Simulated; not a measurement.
# Se4Cu6KCs, PBE: a self-consistent calculation at fixed positions

Program: an electronic-structure code (development build), plane waves with its own PAW datasets. The cell is a crystal's, with a point defect. It was generated, and needn't be a real material.

## Input

Lengths are in Å, energies in eV and positions fractional. Keys for the starting density, mixing and convergence are left out.

```yaml
crystal:
  lattice:
    - [0.05125, 4.045533, -0.023581]
    - [7.868618, -1.9258, 0.054014]
    - [3.278636, 0.08513, -7.834775]
  atoms:
    - { symbol: Se, position: [0.199195, 0.393288, 0.311266] }
    - { symbol: Se, position: [0.771434, 0.583531, 0.707653] }
    - { symbol: Se, position: [0.528321, 0.042898, 0.751144] }
    - { symbol: Se, position: [0.455118, 0.946644, 0.243063] }
    - { symbol: Cu, position: [0.059218, 0.120249, 0.588808] }
    - { symbol: Cu, position: [0.942699, 0.876651, 0.411134] }
    - { symbol: Cu, position: [0.314225, 0.617055, 0.455822] }
    - { symbol: Cu, position: [0.670367, 0.382606, 0.547772] }
    - { symbol: Cu, position: [0.405604, 0.826756, 0.623431] }
    - { symbol: Cu, position: [0.542999, 0.168033, 0.36284] }
    - { symbol: K, position: [0.143177, 0.284175, 0.95158] }
    - { symbol: Cs, position: [0.85794, 0.724841, 0.04504] }
kpoints:
  mp_grid: { grid: [5, 3, 3], shift: [0.0, 0.0, 0.0] }
magnetization:
  spin_polarized: false
scf:
  occupations: { method: fermi_dirac }
  lower_state_search: "off"
hamiltonian:
  pseudopotentials: { kind: paw }
  xc: pbe
basis:
  ecutwfc: 420
```

## Result

- Free energy: -68840.5006 eV per cell, -5736.7084 eV per atom (its zero depends on the PAW datasets)
- Energy extrapolated to zero smearing: -68840.4930 eV per cell
- Valence electrons: 196
- k-points at the start of the run: 23
- Spin: not polarised

Electrons near each atom are the smooth valence density's integral over a sphere (radii in Å: Se 1.40, Cu 1.40, K 1.40, Cs 1.40). The spheres may overlap, only waves up to 11 Å⁻¹ are summed, and the values aren't ionic charges.

| Atom | Electrons |
|---|---|
| Se 1 | 15.07 |
| Se 2 | 15.00 |
| Se 3 | 15.19 |
| Se 4 | 15.19 |
| Cu 5 | 18.61 |
| Cu 6 | 18.55 |
| Cu 7 | 18.46 |
| Cu 8 | 18.44 |
| Cu 9 | 18.54 |
| Cu 10 | 18.55 |
| K 11 | 7.83 |
| Cs 12 | 6.70 |

Long-wave Fourier components of the smooth valence density, as its integral over the cell times exp(-iG·r), in electrons:

| h k l | d, Å | Re | Im |
|---|---|---|---|
| 0 0 1 | 7.852 | -84.5 | 0.24 |
| 0 1 0 | 7.298 | 17.6 | -0.86 |
| 0 1 1 | 6.788 | -7.94 | -2.80 |
| 0 1 -1 | 4.551 | 3.38 | 1.41 |
| 0 1 2 | 4.186 | -8.83 | -0.77 |
| 0 2 1 | 3.930 | 19.3 | 3.39 |
| 0 0 2 | 3.926 | 2.56 | 1.73 |
| 1 0 0 | 3.916 | -25.0 | -7.57 |
| 1 -1 0 | 3.879 | -13.9 | -3.57 |
| 1 0 1 | 3.675 | -7.48 | 4.10 |
| 0 2 0 | 3.649 | 6.94 | 3.24 |
| 1 -1 -1 | 3.609 | -5.65 | 2.57 |
| 0 2 2 | 3.394 | -28.8 | -0.24 |
| 1 -1 1 | 3.360 | 12.3 | 2.84 |

This state isn't known to be the ground state.
